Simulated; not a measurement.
# Sn2Ta4Zn2, r2SCAN: a self-consistent calculation at fixed positions

Program: an electronic-structure code (development build), plane waves with its own PAW datasets. The cell is a known structure type with other elements put in, at an estimated volume. It was generated, and needn't be a real material.

## Input

Lengths are in Å, energies in eV and positions fractional. Keys for the starting density, mixing and convergence are left out.

```yaml
crystal:
  lattice:
    - [0.0, 5.630293, 0.0]
    - [5.630293, 0.0, 0.0]
    - [2.815146, 2.815146, -5.630293]
  atoms:
    - { symbol: Sn, position: [0.5, 0.5, 0.0] }
    - { symbol: Sn, position: [0.25, 0.75, 0.5] }
    - { symbol: Ta, position: [0.375, 0.362, 0.75] }
    - { symbol: Ta, position: [0.638, 0.125, 0.25] }
    - { symbol: Ta, position: [0.875, 0.888, 0.75] }
    - { symbol: Ta, position: [0.112, 0.625, 0.25] }
    - { symbol: Zn, position: [0.0, 0.0, 0.0] }
    - { symbol: Zn, position: [0.75, 0.25, 0.5] }
kpoints:
  mp_grid: { grid: [4, 4, 3], shift: [0.5, 0.5, 0.0] }
magnetization:
  spin_polarized: false
scf:
  occupations: { method: fermi_dirac }
  lower_state_search: "off"
hamiltonian:
  pseudopotentials: { kind: paw }
  xc: r2scan
basis:
  ecutwfc: 500
```

## Result

- Free energy: -58489.1465 eV per cell, -7311.1433 eV per atom (its zero depends on the PAW datasets)
- Energy extrapolated to zero smearing: -58489.0599 eV per cell
- Valence electrons: 104
- k-points at the start of the run: 16
- Spin: not polarised

Electrons near each atom are the smooth valence density's integral over a sphere (radii in Å: Sn 1.40, Ta 1.40, Zn 1.40). The spheres may overlap, only waves up to 11 Å⁻¹ are summed, and the values aren't ionic charges.

| Atom | Electrons |
|---|---|
| Sn 1 | 13.07 |
| Sn 2 | 13.07 |
| Ta 3 | 11.29 |
| Ta 4 | 11.29 |
| Ta 5 | 11.29 |
| Ta 6 | 11.29 |
| Zn 7 | 12.05 |
| Zn 8 | 12.05 |

Long-wave Fourier components of the smooth valence density, as its integral over the cell times exp(-iG·r), in electrons:

| h k l | d, Å | Re | Im |
|---|---|---|---|
| 0 1 1 | 5.036 | 0.28 | 0.28 |
| 1 0 1 | 5.036 | 0.28 | -0.28 |
| 0 1 0 | 5.036 | 0.28 | -0.28 |
| 1 0 0 | 5.036 | 0.28 | 0.28 |
| 1 1 0 | 3.251 | 35.1 | 28.2 |
| 1 1 2 | 3.251 | 35.1 | -28.2 |
| 1 -1 1 | 3.251 | 35.1 | 28.2 |
| 1 -1 -1 | 3.251 | 35.1 | -28.2 |
| 0 1 2 | 3.123 | -0.63 | 0.63 |
| 0 1 -1 | 3.123 | -0.63 | -0.63 |
| 1 0 2 | 3.123 | -0.63 | -0.63 |
| 1 0 -1 | 3.123 | -0.63 | 0.63 |
| 0 0 2 | 2.815 | 7.62 | 0.00 |
| 0 2 1 | 2.815 | 7.79 | 0.00 |

This state isn't known to be the ground state.
